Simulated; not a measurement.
# C2H6, r2SCAN: a self-consistent calculation at fixed positions

Program: an electronic-structure code (development build), plane waves with its own PAW datasets. The system is an isolated atom, molecule or cluster in a periodic box.

## Input

Lengths are in Å, energies in eV and positions fractional. Keys for the starting density, mixing and convergence are left out.

```yaml
crystal:
  lattice:
    - [13.352293, 0.0, 0.0]
    - [0.0, 13.405369, 0.0]
    - [0.0, 0.0, 13.405086]
  atoms:
    - { symbol: C, position: [0.461423523, 0.537139133, 0.449179265] }
    - { symbol: C, position: [0.51755745, 0.484790514, 0.531277771] }
    - { symbol: H, position: [0.41286178, 0.595652196, 0.482439219] }
    - { symbol: H, position: [0.405955098, 0.4838152, 0.404356341] }
    - { symbol: H, position: [0.520541357, 0.563031127, 0.409858472] }
    - { symbol: H, position: [0.484449621, 0.404347804, 0.54607103] }
    - { symbol: H, position: [0.52045479, 0.518617814, 0.595643659] }
    - { symbol: H, position: [0.594044902, 0.46767516, 0.489350671] }
kpoints:
  mp_grid: { grid: [1, 1, 1], shift: [0.0, 0.0, 0.0] }
magnetization:
  spin_polarized: false
scf:
  occupations: { method: fermi_dirac, width: 0.0632 }
  lower_state_search: "off"
hamiltonian:
  pseudopotentials: { kind: paw }
  xc: r2scan
basis:
  ecutwfc: 500
```

## Result

- Free energy: -599.4175 eV per cell, -74.9272 eV per atom (its zero depends on the PAW datasets)
- Energy extrapolated to zero smearing: -599.4175 eV per cell
- Valence electrons: 14
- k-points at the start of the run: 1
- Spin: not polarised

Electrons near each atom are the smooth valence density's integral over a sphere (radii in Å: C 1.06, H 0.66). The spheres may overlap, only waves up to 11 Å⁻¹ are summed, and the values aren't ionic charges.

| Atom | Electrons |
|---|---|
| C 1 | 4.63 |
| C 2 | 4.61 |
| H 3 | 0.86 |
| H 4 | 0.77 |
| H 5 | 0.99 |
| H 6 | 0.79 |
| H 7 | 1.04 |
| H 8 | 0.78 |

Long-wave Fourier components of the smooth valence density, as its integral over the cell times exp(-iG·r), in electrons:

| h k l | d, Å | Re | Im |
|---|---|---|---|
| 0 1 0 | 13.405 | -13.1 | 0.71 |
| 0 0 1 | 13.405 | -12.8 | -0.88 |
| 1 0 0 | 13.352 | -13.0 | -0.86 |
| 0 1 1 | 9.479 | 12.7 | 0.20 |
| 0 1 -1 | 9.479 | 11.3 | -1.44 |
| 1 1 0 | 9.460 | 12.7 | 0.09 |
| 1 -1 0 | 9.460 | 11.7 | 1.38 |
| 1 0 1 | 9.460 | 11.3 | 1.46 |
| 1 0 -1 | 9.460 | 12.6 | 0.01 |
| 1 1 1 | 7.729 | -11.6 | -0.81 |
| 1 1 -1 | 7.729 | -11.7 | 0.67 |
| 1 -1 1 | 7.729 | -9.40 | -1.77 |
| 1 -1 -1 | 7.729 | -12.0 | -0.58 |
| 0 2 0 | 6.703 | 10.7 | -1.23 |

This state isn't known to be the ground state.
